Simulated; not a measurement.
# Er4Se8Ge2, BLYP: a self-consistent calculation at fixed positions

Program: an electronic-structure code (development build), plane waves with its own PAW datasets. The cell is a known structure type with other elements put in, at an estimated volume. It was generated, and needn't be a real material.

## Input

Lengths are in Å, energies in eV and positions fractional. Keys for the starting density, mixing and convergence are left out.

```yaml
crystal:
  lattice:
    - [6.722594, 0.0, 0.0]
    - [0.0, 6.810146, 0.0]
    - [-2.521858, 0.0, 7.706527]
  atoms:
    - { symbol: Er, position: [0.72384, 0.2231, 0.05514] }
    - { symbol: Er, position: [0.27616, 0.7231, 0.94486] }
    - { symbol: Er, position: [0.75544, 0.2138, 0.56422] }
    - { symbol: Er, position: [0.24456, 0.7138, 0.43578] }
    - { symbol: Se, position: [0.0807, 0.2748, 0.382] }
    - { symbol: Se, position: [0.9193, 0.7748, 0.618] }
    - { symbol: Se, position: [0.0895, 0.2885, 0.9136] }
    - { symbol: Se, position: [0.9105, 0.7885, 0.0864] }
    - { symbol: Se, position: [0.5175, 0.491, 0.2636] }
    - { symbol: Se, position: [0.4825, 0.991, 0.7364] }
    - { symbol: Ge, position: [0.2725, 0.25, 0.1968] }
    - { symbol: Ge, position: [0.7275, 0.75, 0.8032] }
    - { symbol: Se, position: [0.4795, 0.9801, 0.2524] }
    - { symbol: Se, position: [0.5205, 0.4801, 0.7476] }
kpoints:
  mp_grid: { grid: [3, 3, 3], shift: [0.5, 0.5, 0.0] }
magnetization:
  spin_polarized: false
scf:
  occupations: { method: fermi_dirac }
  lower_state_search: "off"
hamiltonian:
  pseudopotentials: { kind: paw }
  xc: blyp
basis:
  ecutwfc: 420
```

## Result

- Free energy: -100902.0862 eV per cell, -7207.2919 eV per atom (its zero depends on the PAW datasets)
- Energy extrapolated to zero smearing: -100900.9442 eV per cell
- Valence electrons: 244
- k-points at the start of the run: 10
- Spin: not polarised

Electrons near each atom are the smooth valence density's integral over a sphere (radii in Å: Er 1.40, Se 1.40, Ge 1.40). The spheres may overlap, only waves up to 11 Å⁻¹ are summed, and the values aren't ionic charges.

| Atom | Electrons |
|---|---|
| Er 1 | 19.99 |
| Er 2 | 19.99 |
| Er 3 | 19.99 |
| Er 4 | 19.99 |
| Se 5 | 15.19 |
| Se 6 | 15.19 |
| Se 7 | 15.20 |
| Se 8 | 15.20 |
| Se 9 | 15.23 |
| Se 10 | 15.23 |
| Ge 11 | 13.53 |
| Ge 12 | 13.53 |
| Se 13 | 15.25 |
| Se 14 | 15.25 |

Long-wave Fourier components of the smooth valence density, as its integral over the cell times exp(-iG·r), in electrons:

| h k l | d, Å | Re | Im |
|---|---|---|---|
| 0 0 1 | 7.707 | 9.95 | 0.00 |
| 1 0 0 | 6.389 | -16.3 | 0.00 |
| 1 0 -1 | 5.903 | 24.3 | 0.00 |
| 0 1 1 | 5.103 | -23.5 | 0.74 |
| 0 1 -1 | 5.103 | 23.5 | -0.74 |
| 1 1 0 | 4.660 | 20.7 | 13.2 |
| 1 -1 0 | 4.660 | -20.7 | 13.2 |
| 1 1 -1 | 4.460 | -8.48 | -0.09 |
| 1 -1 -1 | 4.460 | 8.48 | -0.09 |
| 1 0 1 | 4.305 | -27.7 | 0.00 |
| 1 0 -2 | 3.875 | 4.87 | 0.00 |
| 0 0 2 | 3.853 | -4.17 | 0.00 |
| 1 1 1 | 3.639 | -8.96 | -0.06 |
| 1 -1 1 | 3.639 | 8.96 | -0.06 |

This state isn't known to be the ground state.
